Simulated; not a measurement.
# BaO3Ti, PBE: a self-consistent calculation at fixed positions

Program: an electronic-structure code (development build), plane waves with its own PAW datasets. The cell is strained, with displaced atoms. It was generated, and needn't be a real material.

## Input

Lengths are in Å, energies in eV and positions fractional. Keys for the starting density, mixing and convergence are left out.

```yaml
crystal:
  lattice:
    - [4.023429, -0.082459, -0.063033]
    - [-0.082459, 4.108641, -0.162052]
    - [-0.063033, -0.162052, 4.07]
  atoms:
    - { symbol: Ba, position: [0.989377, 0.999299, 0.995697] }
    - { symbol: O, position: [0.504943, 0.490831, 0.001071] }
    - { symbol: O, position: [0.008314, 0.506909, 0.505992] }
    - { symbol: O, position: [0.486185, 0.016145, 0.49691] }
    - { symbol: Ti, position: [0.505392, 0.508954, 0.508738] }
kpoints:
  mp_grid: { grid: [5, 5, 5], shift: [0.0, 0.0, 0.5] }
magnetization:
  spin_polarized: false
scf:
  occupations: { method: fermi_dirac }
  lower_state_search: "off"
hamiltonian:
  pseudopotentials: { kind: paw }
  xc: pbe
basis:
  ecutwfc: 420
```

## Result

- Free energy: -10159.2459 eV per cell, -2031.8492 eV per atom (its zero depends on the PAW datasets)
- Energy extrapolated to zero smearing: -10159.2458 eV per cell
- Valence electrons: 40
- k-points at the start of the run: 63
- Spin: not polarised

Electrons near each atom are the smooth valence density's integral over a sphere (radii in Å: Ba 1.40, O 0.95, Ti 1.40). The spheres may overlap, only waves up to 11 Å⁻¹ are summed, and the values aren't ionic charges.

| Atom | Electrons |
|---|---|
| Ba 1 | 7.43 |
| O 2 | 5.67 |
| O 3 | 5.68 |
| O 4 | 5.66 |
| Ti 5 | 11.44 |

Long-wave Fourier components of the smooth valence density, as its integral over the cell times exp(-iG·r), in electrons:

| h k l | d, Å | Re | Im |
|---|---|---|---|
| 0 1 0 | 4.096 | -8.53 | -0.10 |
| 0 0 1 | 4.059 | -8.51 | 0.68 |
| 1 0 0 | 4.019 | -8.52 | 0.08 |
| 0 1 -1 | 3.006 | 6.09 | 0.16 |
| 1 -1 0 | 2.932 | 5.88 | -0.83 |
| 1 0 -1 | 2.905 | 5.74 | 0.75 |
| 1 1 0 | 2.810 | 5.46 | 0.20 |
| 1 0 1 | 2.809 | 5.43 | 0.70 |
| 0 1 1 | 2.774 | 5.33 | -0.87 |
| 1 -1 1 | 2.414 | 7.46 | 0.63 |
| 1 1 -1 | 2.400 | 7.48 | 0.06 |
| 1 -1 -1 | 2.340 | 7.12 | 0.05 |
| 1 1 1 | 2.230 | 6.56 | 0.56 |
| 0 2 0 | 2.048 | 15.2 | -1.09 |

This state isn't known to be the ground state.
